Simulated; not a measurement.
# Cr4S8Cd2, PBE: a self-consistent calculation at fixed positions

Program: an electronic-structure code (development build), plane waves with its own PAW datasets. The cell is strained, with displaced atoms. It was generated, and needn't be a real material.

## Input

Lengths are in Å, energies in eV and positions fractional. Keys for the starting density, mixing and convergence are left out.

```yaml
crystal:
  lattice:
    - [0.016318, 4.958527, 5.168197]
    - [5.230358, -0.072546, 5.257061]
    - [5.144164, 4.961197, 0.013648]
  atoms:
    - { symbol: Cr, position: [0.627118, 0.618989, 0.611332] }
    - { symbol: Cr, position: [0.110176, 0.603852, 0.650458] }
    - { symbol: Cr, position: [0.636976, 0.622035, 0.113233] }
    - { symbol: Cr, position: [0.624147, 0.127923, 0.620852] }
    - { symbol: S, position: [0.376875, 0.407511, 0.398896] }
    - { symbol: S, position: [0.422466, 0.871236, 0.852227] }
    - { symbol: S, position: [0.387749, 0.385825, 0.830082] }
    - { symbol: S, position: [0.847726, 0.432075, 0.859277] }
    - { symbol: S, position: [0.831955, 0.380389, 0.388121] }
    - { symbol: S, position: [0.867373, 0.861604, 0.865134] }
    - { symbol: S, position: [0.405968, 0.818718, 0.387499] }
    - { symbol: S, position: [0.864298, 0.867907, 0.411347] }
    - { symbol: Cd, position: [0.00543, 0.982717, 0.00901] }
    - { symbol: Cd, position: [0.241267, 0.249729, 0.238524] }
kpoints:
  mp_grid: { grid: [3, 3, 3], shift: [0.0, 0.5, 0.5] }
magnetization:
  spin_polarized: false
scf:
  occupations: { method: fermi_dirac }
  lower_state_search: "off"
hamiltonian:
  pseudopotentials: { kind: paw }
  xc: pbe
basis:
  ecutwfc: 420
```

## Result

- Free energy: -37240.8313 eV per cell, -2660.0594 eV per atom (its zero depends on the PAW datasets)
- Energy extrapolated to zero smearing: -37240.4017 eV per cell
- Valence electrons: 144
- k-points at the start of the run: 14
- Spin: not polarised

Electrons near each atom are the smooth valence density's integral over a sphere (radii in Å: Cr 1.40, S 1.32, Cd 1.40). The spheres may overlap, only waves up to 11 Å⁻¹ are summed, and the values aren't ionic charges.

| Atom | Electrons |
|---|---|
| Cr 1 | 13.44 |
| Cr 2 | 13.51 |
| Cr 3 | 13.47 |
| Cr 4 | 13.41 |
| S 5 | 5.39 |
| S 6 | 5.40 |
| S 7 | 5.47 |
| S 8 | 5.48 |
| S 9 | 5.47 |
| S 10 | 5.43 |
| S 11 | 5.40 |
| S 12 | 5.41 |
| Cd 13 | 18.91 |
| Cd 14 | 18.82 |

Long-wave Fourier components of the smooth valence density, as its integral over the cell times exp(-iG·r), in electrons:

| h k l | d, Å | Re | Im |
|---|---|---|---|
| 0 1 0 | 6.012 | -5.49 | 3.90 |
| 1 1 1 | 5.898 | -6.65 | -3.69 |
| 0 0 1 | 5.881 | -1.25 | 3.54 |
| 1 0 0 | 5.877 | -1.15 | 4.67 |
| 1 1 0 | 5.205 | -2.69 | 0.24 |
| 0 1 1 | 5.178 | 0.87 | -0.23 |
| 1 0 1 | 4.995 | 2.68 | -3.80 |
| 1 2 1 | 3.707 | 31.1 | 5.85 |
| 1 0 -1 | 3.635 | 31.1 | -1.46 |
| 0 1 -1 | 3.631 | 30.2 | 4.95 |
| 1 -1 0 | 3.620 | 30.8 | -1.98 |
| 2 1 1 | 3.578 | 30.5 | -0.23 |
| 1 1 2 | 3.571 | 30.5 | -0.24 |
| 1 2 0 | 3.159 | 28.4 | 27.3 |

This state isn't known to be the ground state.
